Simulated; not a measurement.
# S16Cr8Cu2Fe2, a composed functional: a self-consistent calculation at fixed positions

Program: an electronic-structure code (development build), plane waves with its own PAW datasets. The cell is a crystal's, with a point defect. It was generated, and needn't be a real material.

## Input

Lengths are in Å, energies in eV and positions fractional. Keys for the starting density, mixing and convergence are left out.

```yaml
crystal:
  lattice:
    - [-5.025325, 0.01984, 5.073866]
    - [4.961925, 0.017011, 5.010467]
    - [-0.002829, 10.040008, 0.036851]
  atoms:
    - { symbol: S, position: [0.999661, 0.230532, 0.618136] }
    - { symbol: S, position: [0.493941, 0.724136, 0.116361] }
    - { symbol: S, position: [0.276672, 0.500265, 0.885629] }
    - { symbol: S, position: [0.780333, 0.010583, 0.388401] }
    - { symbol: S, position: [0.231507, 0.001484, 0.393148] }
    - { symbol: S, position: [0.730679, 0.500224, 0.889911] }
    - { symbol: Cr, position: [0.004631, 0.770683, 0.620329] }
    - { symbol: S, position: [0.500341, 0.274227, 0.118755] }
    - { symbol: S, position: [0.99314, 0.259664, 0.126254] }
    - { symbol: S, position: [0.5036, 0.760841, 0.632204] }
    - { symbol: S, position: [0.241084, 0.504986, 0.365321] }
    - { symbol: S, position: [0.737068, 0.999724, 0.865849] }
    - { symbol: S, position: [0.25314, 0.98821, 0.862228] }
    - { symbol: S, position: [0.770651, 0.496641, 0.366025] }
    - { symbol: S, position: [0.010892, 0.735768, 0.130313] }
    - { symbol: S, position: [0.503276, 0.235372, 0.634268] }
    - { symbol: Cu, position: [0.994994, 0.510417, 0.747282] }
    - { symbol: Cu, position: [0.490505, 0.997713, 0.248974] }
    - { symbol: Fe, position: [0.996716, 0.002579, 0.001869] }
    - { symbol: Fe, position: [0.505244, 0.501311, 0.499137] }
    - { symbol: Cr, position: [0.002715, 0.754811, 0.372993] }
    - { symbol: Cr, position: [0.510361, 0.254271, 0.866117] }
    - { symbol: S, position: [0.253612, 0.998858, 0.623959] }
    - { symbol: Cr, position: [0.756624, 0.496109, 0.123035] }
    - { symbol: Cr, position: [0.258755, 0.500537, 0.122007] }
    - { symbol: Cr, position: [0.752266, 0.995648, 0.625317] }
    - { symbol: Cr, position: [0.996663, 0.249427, 0.375924] }
    - { symbol: Cr, position: [0.493464, 0.749821, 0.879516] }
kpoints:
  mp_grid: { grid: [3, 3, 2], shift: [0.5, 0.0, 0.5] }
magnetization:
  spin_polarized: false
scf:
  occupations: { method: gaussian, width: 0.1977 }
  lower_state_search: "off"
hamiltonian:
  pseudopotentials: { kind: paw }
  xc: { exchange: { pbe: 0.32, slater: 0.68 }, correlation: pbe }
total_charge: -1
basis:
  ecutwfc: 420
```

## Result

- Free energy: -62429.6423 eV per cell, -2229.6301 eV per atom (its zero depends on the PAW datasets)
- Energy extrapolated to zero smearing: -62429.2349 eV per cell
- Valence electrons: 279
- k-points at the start of the run: 9
- Spin: not polarised

Electrons near each atom are the smooth valence density's integral over a sphere (radii in Å: S 1.32, Cr 1.40, Cu 1.40, Fe 1.40). The spheres may overlap, only waves up to 11 Å⁻¹ are summed, and the values aren't ionic charges.

| Atom | Electrons |
|---|---|
| S 1 | 5.27 |
| S 2 | 5.38 |
| S 3 | 5.35 |
| S 4 | 5.37 |
| S 5 | 5.34 |
| S 6 | 5.37 |
| Cr 7 | 13.33 |
| S 8 | 5.33 |
| S 9 | 5.37 |
| S 10 | 5.31 |
| S 11 | 5.31 |
| S 12 | 5.34 |
| S 13 | 5.29 |
| S 14 | 5.35 |
| S 15 | 5.35 |
| S 16 | 5.35 |
| Cu 17 | 18.63 |
| Cu 18 | 18.52 |
| Fe 19 | 15.81 |
| Fe 20 | 15.70 |
| Cr 21 | 13.44 |
| Cr 22 | 13.42 |
| S 23 | 5.37 |
| Cr 24 | 13.46 |
| Cr 25 | 13.52 |
| Cr 26 | 13.52 |
| Cr 27 | 13.48 |
| Cr 28 | 13.46 |

Long-wave Fourier components of the smooth valence density, as its integral over the cell times exp(-iG·r), in electrons:

| h k l | d, Å | Re | Im |
|---|---|---|---|
| 0 0 1 | 10.040 | -0.15 | 0.55 |
| 1 0 0 | 7.141 | 8.15 | 7.95 |
| 0 1 0 | 7.051 | -6.93 | 9.12 |
| 1 0 1 | 5.834 | -23.1 | -4.10 |
| 1 0 -1 | 5.804 | -8.81 | -6.51 |
| 0 1 1 | 5.783 | -12.8 | -5.71 |
| 0 1 -1 | 5.757 | -0.64 | -4.13 |
| 1 1 0 | 5.042 | 1.95 | 13.6 |
| 0 0 2 | 5.020 | -4.60 | -1.31 |
| 1 -1 0 | 4.993 | -5.11 | -2.06 |
| 1 1 1 | 4.519 | -11.6 | -10.2 |
| 1 1 -1 | 4.492 | 13.4 | -10.5 |
| 1 -1 1 | 4.472 | -0.05 | 2.28 |
| 1 -1 -1 | 4.470 | -2.40 | 1.04 |

This state isn't known to be the ground state.
